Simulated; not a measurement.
# SbSe4Na3, PBE: a self-consistent calculation at fixed positions

Program: an electronic-structure code (development build), plane waves with its own PAW datasets. The cell is strained, with displaced atoms. It was generated, and needn't be a real material.

## Input

Lengths are in Å, energies in eV and positions fractional. Keys for the starting density, mixing and convergence are left out.

```yaml
crystal:
  lattice:
    - [-3.853741, 3.722593, 3.705032]
    - [3.862179, -3.754086, 3.744963]
    - [3.9484, 3.848744, -3.736525]
  atoms:
    - { symbol: Sb, position: [0.027362, 0.006117, 0.00757] }
    - { symbol: Se, position: [0.43062, 0.408159, 0.43464] }
    - { symbol: Se, position: [0.62639, 0.991735, 0.061942] }
    - { symbol: Se, position: [0.937809, 0.020248, 0.625998] }
    - { symbol: Se, position: [0.024709, 0.666168, 0.021774] }
    - { symbol: Na, position: [0.05058, 0.511064, 0.545545] }
    - { symbol: Na, position: [0.478839, 0.940061, 0.505107] }
    - { symbol: Na, position: [0.406955, 0.456929, 0.99051] }
kpoints:
  mp_grid: { grid: [4, 4, 3], shift: [0.0, 0.0, 0.0] }
magnetization:
  spin_polarized: false
scf:
  occupations: { method: fermi_dirac, width: 0.0252 }
  lower_state_search: "off"
hamiltonian:
  pseudopotentials: { kind: paw }
  xc: pbe
basis:
  ecutwfc: 420
```

## Result

- Free energy: -32824.4770 eV per cell, -4103.0596 eV per atom (its zero depends on the PAW datasets)
- Energy extrapolated to zero smearing: -32824.4770 eV per cell
- Valence electrons: 106
- k-points at the start of the run: 26
- Spin: not polarised

Electrons near each atom are the smooth valence density's integral over a sphere (radii in Å: Sb 1.40, Se 1.40, Na 1.40). The spheres may overlap, only waves up to 11 Å⁻¹ are summed, and the values aren't ionic charges.

| Atom | Electrons |
|---|---|
| Sb 1 | 13.26 |
| Se 2 | 14.90 |
| Se 3 | 14.89 |
| Se 4 | 15.06 |
| Se 5 | 15.21 |
| Na 6 | 8.18 |
| Na 7 | 8.25 |
| Na 8 | 8.23 |

Long-wave Fourier components of the smooth valence density, as the integral over the cell of the density times exp(-iG·r), in electrons:

| h k l | d, Å | Re | Im |
|---|---|---|---|
| 0 0 1 | 5.503 | 8.86 | -0.54 |
| 0 1 0 | 5.397 | 13.2 | 4.25 |
| 1 0 -1 | 5.384 | 15.1 | -11.3 |
| 1 -1 0 | 5.369 | 12.3 | 9.32 |
| 0 1 -1 | 5.332 | 11.8 | 7.78 |
| 1 0 0 | 5.287 | 9.27 | -2.64 |
| 1 -1 -1 | 3.904 | 0.07 | -11.0 |
| 1 -1 1 | 3.785 | -7.20 | -1.59 |
| 1 1 -1 | 3.725 | -5.40 | 3.82 |
| 1 0 -2 | 3.174 | -12.1 | 12.9 |
| 0 1 1 | 3.170 | 8.47 | 17.7 |
| 0 1 -2 | 3.130 | -7.49 | 29.2 |
| 1 -2 0 | 3.127 | -7.00 | 34.9 |
| 1 0 1 | 3.115 | 8.25 | 18.5 |

This state isn't known to be the ground state.
